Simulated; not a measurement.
# Fe2B2Tm, PBE +U: a self-consistent calculation at fixed positions

Program: an electronic-structure code (development build), plane waves with its own PAW datasets. The cell matches entry 1510692 of the Crystallography Open Database, at 0.962 times its volume per atom.

## Input

Lengths are in Å, energies in eV and positions fractional. Keys for the starting density, mixing and convergence are left out.

```yaml
crystal:
  lattice:
    - [-1.73117133, 1.73117133, 4.61152054]
    - [1.73117133, -1.73117133, 4.61152054]
    - [1.73117133, 1.73117133, -4.61152054]
  atoms:
    - { symbol: Fe, position: [0.75, 0.25, 0.5], spin: 4.0 }
    - { symbol: Fe, position: [0.25, 0.75, 0.5], spin: -4.0 }
    - { symbol: B, position: [0.375, 0.375, 0.0] }
    - { symbol: B, position: [0.625, 0.625, 0.0] }
    - { symbol: Tm, position: [0.0, 0.0, 0.0], spin: 2.0 }
kpoints:
  mp_grid: { grid: [6, 6, 7], shift: [0.5, 0.5, 0.5] }
magnetization:
  spin_polarized: true
scf:
  occupations: { method: fermi_dirac, width: 0.0406 }
hamiltonian:
  pseudopotentials: { kind: paw }
  xc: pbe
  hubbard:
    projectors: all-electron-ortho-atomic
    sites:
      - { species: Fe, l: d, u_eff: 2.44 }
      - { species: Tm, l: f, u_eff: 2.8 }
basis:
  ecutwfc: 420
```

## Result

- Free energy: -22181.0400 eV per cell, -4436.2080 eV per atom (its zero depends on the PAW datasets)
- Energy extrapolated to zero smearing: -22181.0302 eV per cell
- Valence electrons: 61
- k-points at the start of the run: 75
- Spin: collinear
- Total spin moment of the cell: about -1.2 μB

Electrons near each atom are the smooth valence density's integral over a sphere (radii in Å: Fe 1.40, B 1.15, Tm 1.40). The spheres may overlap, only waves up to 11 Å⁻¹ are summed, and the values aren't ionic charges. The spin moments are the program's own, from other spheres that don't overlap.

| Atom | Electrons | Spin moment, μB |
|---|---|---|
| Fe 1 | 16.52 | -1.66 |
| Fe 2 | 16.52 | -1.66 |
| B 3 | 3.04 | 0.16 |
| B 4 | 3.04 | 0.16 |
| Tm 5 | 21.03 | 1.81 |

Long-wave Fourier components of the smooth valence density, as its integral over the cell times exp(-iG·r), in electrons:

| h k l | d, Å | Re | Im |
|---|---|---|---|
| 1 1 -1 | 4.612 | -8.41 | 0.00 |
| 1 0 -1 | 3.241 | 14.2 | 0.00 |
| 0 1 0 | 3.241 | 14.2 | 0.00 |
| 0 1 -1 | 3.241 | 14.2 | 0.00 |
| 1 0 0 | 3.241 | 14.2 | 0.00 |
| 1 -1 0 | 2.448 | -4.48 | 0.00 |
| 0 0 1 | 2.448 | -4.47 | 0.00 |
| 2 2 -2 | 2.306 | 30.3 | 0.00 |
| 2 1 -2 | 2.299 | 14.2 | 0.00 |
| 1 2 -2 | 2.299 | 14.2 | 0.00 |
| 1 2 -1 | 2.299 | 14.2 | 0.00 |
| 2 1 -1 | 2.299 | 14.2 | 0.00 |
| 0 2 -1 | 2.162 | 30.3 | 0.00 |
| 1 1 0 | 2.162 | 30.3 | 0.00 |

This state isn't known to be the ground state. An open f shell has many self-consistent states, and a run often ends in a higher one.
